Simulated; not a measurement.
# TlZnCs2Cl6, r2SCAN: a self-consistent calculation at fixed positions

Program: an electronic-structure code (development build), plane waves with its own PAW datasets. The cell is a known structure type with other elements put in, at an estimated volume. It was generated, and needn't be a real material.

## Input

Lengths are in Å, energies in eV and positions fractional. Keys for the starting density, mixing and convergence are left out.

```yaml
crystal:
  lattice:
    - [0.0, 5.387229, 5.387229]
    - [5.387229, 0.0, 5.387229]
    - [5.387229, 5.387229, 0.0]
  atoms:
    - { symbol: Tl, position: [0.0, 0.0, 0.0] }
    - { symbol: Zn, position: [0.5, 0.5, 0.5] }
    - { symbol: Cs, position: [0.75, 0.75, 0.75] }
    - { symbol: Cs, position: [0.25, 0.25, 0.25] }
    - { symbol: Cl, position: [0.7522, 0.7522, 0.2478] }
    - { symbol: Cl, position: [0.2478, 0.2478, 0.7522] }
    - { symbol: Cl, position: [0.2478, 0.7522, 0.7522] }
    - { symbol: Cl, position: [0.7522, 0.2478, 0.2478] }
    - { symbol: Cl, position: [0.7522, 0.2478, 0.7522] }
    - { symbol: Cl, position: [0.2478, 0.7522, 0.2478] }
kpoints:
  mp_grid: { grid: [3, 3, 3], shift: [0.0, 0.0, 0.0] }
magnetization:
  spin_polarized: false
scf:
  occupations: { method: fermi_dirac, width: 0.071 }
  lower_state_search: "off"
hamiltonian:
  pseudopotentials: { kind: paw }
  xc: r2scan
basis:
  ecutwfc: 500
```

## Result

- Free energy: -32672.6797 eV per cell, -3267.2680 eV per atom (its zero depends on the PAW datasets)
- Energy extrapolated to zero smearing: -32672.6705 eV per cell
- Valence electrons: 85
- k-points at the start of the run: 4
- Spin: not polarised

Electrons near each atom are the smooth valence density's integral over a sphere (radii in Å: Tl 1.40, Zn 1.40, Cs 1.40, Cl 1.28). The spheres may overlap, only waves up to 11 Å⁻¹ are summed, and the values aren't ionic charges.

| Atom | Electrons |
|---|---|
| Tl 1 | 11.16 |
| Zn 2 | 10.66 |
| Cs 3 | 6.68 |
| Cs 4 | 6.68 |
| Cl 5 | 6.19 |
| Cl 6 | 6.19 |
| Cl 7 | 6.19 |
| Cl 8 | 6.19 |
| Cl 9 | 6.19 |
| Cl 10 | 6.19 |

Long-wave Fourier components of the smooth valence density, as its integral over the cell times exp(-iG·r), in electrons:

| h k l | d, Å | Re | Im |
|---|---|---|---|
| 0 0 1 | 6.221 | 0.65 | 0.00 |
| 0 1 0 | 6.221 | 0.65 | 0.00 |
| 1 0 0 | 6.221 | 0.65 | 0.00 |
| 1 1 1 | 6.221 | 0.65 | 0.00 |
| 0 1 1 | 5.387 | 19.8 | 0.00 |
| 1 0 1 | 5.387 | 19.8 | 0.00 |
| 1 1 0 | 5.387 | 19.8 | 0.00 |
| 0 1 -1 | 3.809 | 17.1 | 0.00 |
| 1 0 -1 | 3.809 | 17.1 | 0.00 |
| 1 1 2 | 3.809 | 17.1 | 0.00 |
| 1 2 1 | 3.809 | 17.1 | 0.00 |
| 1 -1 0 | 3.809 | 17.1 | 0.00 |
| 2 1 1 | 3.809 | 17.1 | 0.00 |
| 0 1 2 | 3.249 | -1.32 | 0.00 |

This state isn't known to be the ground state.
